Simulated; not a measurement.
# AuIrK3, PBE with spin-orbit coupling: a self-consistent calculation at fixed positions

Program: an electronic-structure code (development build), plane waves with its own PAW datasets. The cell is a known structure type with other elements put in, at an estimated volume. It was generated, and needn't be a real material.

## Input

Lengths are in Å, energies in eV and positions fractional. Keys for the starting density, mixing and convergence are left out.

```yaml
crystal:
  lattice:
    - [5.27061638, 0.0, 0.0]
    - [0.0, 5.27061638, 0.0]
    - [0.0, 0.0, 5.27061638]
  atoms:
    - { symbol: Au, position: [0.0, 0.0, 0.0] }
    - { symbol: Ir, position: [0.5, 0.5, 0.5], spin: 1, spin_axis: [0.86384, 0.21215, -0.45692] }
    - { symbol: K, position: [0.5, 0.5, 0.0] }
    - { symbol: K, position: [0.0, 0.5, 0.5] }
    - { symbol: K, position: [0.5, 0.0, 0.5] }
kpoints:
  mp_grid: { grid: [4, 4, 4], shift: [0.0, 0.0, 0.0] }
magnetization:
  noncollinear: true
  spin_orbit: true
scf:
  occupations: { method: cold, width: 0.0142 }
hamiltonian:
  pseudopotentials: { kind: paw_fr }
  xc: pbe
basis:
  ecutwfc: 420
```

## Result

- Free energy: -29762.6245 eV per cell, -5952.5249 eV per atom (its zero depends on the PAW datasets)
- Energy extrapolated to zero smearing: -29762.6244 eV per cell
- Valence electrons: 63
- k-points at the start of the run: 36
- Spin: spinor wavefunctions
- Total spin moment of the cell: about (0.2, 0.3, -0.3) μB

Electrons near each atom are the smooth valence density's integral over a sphere (radii in Å: Au 1.40, Ir 1.40, K 1.40). The spheres may overlap, only waves up to 11 Å⁻¹ are summed, and the values aren't ionic charges. The spin moments are the program's own, under a smooth weight round each atom that overlaps its neighbours', so an atom can show some of a neighbour's spin and they needn't add up to the total.

| Atom | Electrons | Spin moment (x, y, z), μB |
|---|---|---|
| Au 1 | 17.73 | 0.00, 0.00, 0.00 |
| Ir 2 | 16.09 | 0.18, 0.19, -0.19 |
| K 3 | 8.08 | 0.01, 0.01, -0.01 |
| K 4 | 8.08 | 0.01, 0.01, -0.01 |
| K 5 | 8.08 | 0.01, 0.01, -0.01 |

Long-wave Fourier components of the smooth valence density, as its integral over the cell times exp(-iG·r), in electrons:

| h k l | d, Å | Re | Im |
|---|---|---|---|
| 0 0 1 | 5.271 | -5.38 | 0.00 |
| 0 1 0 | 5.271 | -5.38 | 0.00 |
| 1 0 0 | 5.271 | -5.38 | 0.00 |
| 0 1 1 | 3.727 | 20.0 | 0.00 |
| 0 1 -1 | 3.727 | 20.0 | 0.00 |
| 1 0 1 | 3.727 | 20.0 | 0.00 |
| 1 0 -1 | 3.727 | 20.0 | 0.00 |
| 1 1 0 | 3.727 | 20.0 | 0.00 |
| 1 -1 0 | 3.727 | 20.0 | 0.00 |
| 1 1 1 | 3.043 | 17.1 | 0.00 |
| 1 1 -1 | 3.043 | 17.1 | 0.00 |
| 1 -1 1 | 3.043 | 17.1 | 0.00 |
| 1 -1 -1 | 3.043 | 17.1 | 0.00 |
| 0 0 2 | 2.635 | 32.3 | 0.00 |

This state isn't known to be the ground state.
